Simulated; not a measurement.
# S4Al2Cu2, r2SCAN +U: a self-consistent calculation at fixed positions

Program: an electronic-structure code (development build), plane waves with its own PAW datasets. The cell is strained, with displaced atoms. It was generated, and needn't be a real material.

## Input

Lengths are in Å, energies in eV and positions fractional. Keys for the starting density, mixing and convergence are left out.

```yaml
crystal:
  lattice:
    - [0.088447, 4.915803, -0.088796]
    - [5.344447, 0.088447, -0.0449]
    - [2.760484, 2.589217, -5.191191]
  atoms:
    - { symbol: S, position: [0.366681, 0.392711, 0.75382] }
    - { symbol: S, position: [0.619634, 0.126841, 0.26293] }
    - { symbol: S, position: [0.882201, 0.859173, 0.749057] }
    - { symbol: S, position: [0.143677, 0.619487, 0.250875] }
    - { symbol: Al, position: [0.511843, 0.498586, 0.991771] }
    - { symbol: Al, position: [0.266962, 0.759793, 0.493227] }
    - { symbol: Cu, position: [0.001317, 0.989908, 0.005158] }
    - { symbol: Cu, position: [0.748087, 0.250246, 0.496059] }
kpoints:
  mp_grid: { grid: [4, 4, 4], shift: [0.0, 0.5, 0.5] }
magnetization:
  spin_polarized: true
scf:
  occupations: { method: fermi_dirac }
hamiltonian:
  pseudopotentials: { kind: paw }
  xc: r2scan
  hubbard:
    projectors: all-electron-ortho-atomic
    sites: [{ species: Cu, l: d, u_eff: 5.28 }]
basis:
  ecutwfc: 500
```

## Result

- Free energy: -17972.8581 eV per cell, -2246.6073 eV per atom (its zero depends on the PAW datasets)
- Energy extrapolated to zero smearing: -17972.8581 eV per cell
- Valence electrons: 68
- k-points at the start of the run: 32
- Spin: collinear, with every site's spin moment under 0.01 μB

Electrons near each atom are the smooth valence density's integral over a sphere (radii in Å: S 1.32, Al 1.40, Cu 1.40). The spheres may overlap, only waves up to 11 Å⁻¹ are summed, and the values aren't ionic charges.

| Atom | Electrons |
|---|---|
| S 1 | 5.71 |
| S 2 | 5.76 |
| S 3 | 5.72 |
| S 4 | 5.68 |
| Al 5 | 2.79 |
| Al 6 | 2.87 |
| Cu 7 | 18.91 |
| Cu 8 | 18.99 |

Long-wave Fourier components of the smooth valence density, as the integral over the cell of the density times exp(-iG·r), in electrons:

| h k l | d, Å | Re | Im |
|---|---|---|---|
| 0 0 1 | 5.121 | -0.32 | -0.95 |
| 0 1 1 | 4.768 | 13.9 | 15.6 |
| 0 1 0 | 4.705 | 14.7 | -13.9 |
| 1 0 1 | 4.490 | 16.1 | -15.6 |
| 1 0 0 | 4.370 | 14.8 | 14.6 |
| 1 1 1 | 3.678 | 0.01 | -0.53 |
| 1 -1 0 | 3.555 | -0.08 | -0.93 |
| 1 1 2 | 3.042 | 29.7 | -10.3 |
| 1 -1 1 | 2.941 | 30.2 | 9.31 |
| 1 1 0 | 2.937 | 30.0 | 11.2 |
| 1 -1 -1 | 2.901 | 29.6 | -10.8 |
| 0 1 2 | 2.898 | 15.6 | -14.3 |
| 0 1 -1 | 2.856 | 14.6 | 15.8 |
| 1 0 2 | 2.850 | 13.0 | 12.9 |

This state isn't known to be the ground state.
